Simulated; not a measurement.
# F6MnSn, PBE with spin-orbit coupling: a self-consistent calculation at fixed positions

Program: an electronic-structure code (development build), plane waves with its own PAW datasets. The cell is a known structure type with other elements put in, at an estimated volume. It was generated, and needn't be a real material.

## Input

Lengths are in Å, energies in eV and positions fractional. Keys for the starting density, mixing and convergence are left out.

```yaml
crystal:
  lattice:
    - [5.38143172, 0.0, 0.0]
    - [-2.69071535, 4.66046284, 0.0]
    - [-2.69071535, 1.55348761, 4.78678809]
  atoms:
    - { symbol: F, position: [0.421, 0.981, 0.249] }
    - { symbol: F, position: [0.019, 0.191, 0.249] }
    - { symbol: F, position: [0.809, 0.579, 0.249] }
    - { symbol: F, position: [0.579, 0.019, 0.751] }
    - { symbol: F, position: [0.981, 0.809, 0.751] }
    - { symbol: F, position: [0.191, 0.421, 0.751] }
    - { symbol: Mn, position: [0.5, 0.5, 0.5], spin: 4.5, spin_axis: [1.0, 0.0, 0.0] }
    - { symbol: Sn, position: [0.0, 0.0, 0.0] }
kpoints:
  mp_grid: { grid: [4, 4, 4], shift: [0.0, 0.0, 0.0] }
magnetization:
  noncollinear: true
  spin_orbit: true
scf:
  occupations: { method: fermi_dirac, width: 0.1325 }
hamiltonian:
  pseudopotentials: { kind: paw_fr }
  xc: pbe
basis:
  ecutwfc: 420
```

## Result

- Free energy: -14776.6267 eV per cell, -1847.0783 eV per atom (its zero depends on the PAW datasets)
- Energy extrapolated to zero smearing: -14776.6267 eV per cell
- Valence electrons: 71
- k-points at the start of the run: 36
- Spin: spinor wavefunctions
- Total spin moment of the cell: about (5.0, 0.0, 0.0) μB

Electrons near each atom are the smooth valence density's integral over a sphere (radii in Å: F 0.96, Mn 1.40, Sn 1.40). The spheres may overlap, only waves up to 11 Å⁻¹ are summed, and the values aren't ionic charges. The spin moments are the program's own, under a smooth weight round each atom that overlaps its neighbours', so an atom can show some of a neighbour's spin and they needn't add up to the total.

| Atom | Electrons | Spin moment (x, y, z), μB |
|---|---|---|
| F 1 | 6.67 | 0.05, 0.00, 0.00 |
| F 2 | 6.67 | 0.05, 0.00, 0.00 |
| F 3 | 6.67 | 0.05, 0.00, 0.00 |
| F 4 | 6.67 | 0.05, 0.00, 0.00 |
| F 5 | 6.67 | 0.05, 0.00, 0.00 |
| F 6 | 6.67 | 0.05, 0.00, 0.00 |
| Mn 7 | 13.33 | 4.37, 0.00, 0.00 |
| Sn 8 | 12.44 | 0.01, 0.00, 0.00 |

Long-wave Fourier components of the smooth valence density, as its integral over the cell times exp(-iG·r), in electrons:

| h k l | d, Å | Re | Im |
|---|---|---|---|
| 0 0 1 | 4.787 | -1.52 | 0.00 |
| 0 1 0 | 4.433 | 4.20 | 0.00 |
| 1 0 0 | 4.433 | 4.20 | 0.00 |
| 1 -1 -1 | 4.433 | 4.20 | 0.00 |
| 0 1 1 | 3.909 | 16.9 | 0.00 |
| 1 0 -1 | 3.909 | 16.9 | 0.00 |
| 1 -1 0 | 3.909 | 16.9 | 0.00 |
| 0 1 -1 | 2.844 | 21.2 | 0.00 |
| 1 0 1 | 2.844 | 21.2 | 0.00 |
| 1 -1 -2 | 2.844 | 21.2 | 0.00 |
| 1 1 0 | 2.691 | 3.28 | 0.00 |
| 1 -2 -1 | 2.691 | 3.28 | 0.00 |
| 2 -1 -1 | 2.691 | 3.28 | 0.00 |
| 0 1 2 | 2.445 | -7.02 | 0.00 |

This state isn't known to be the ground state.
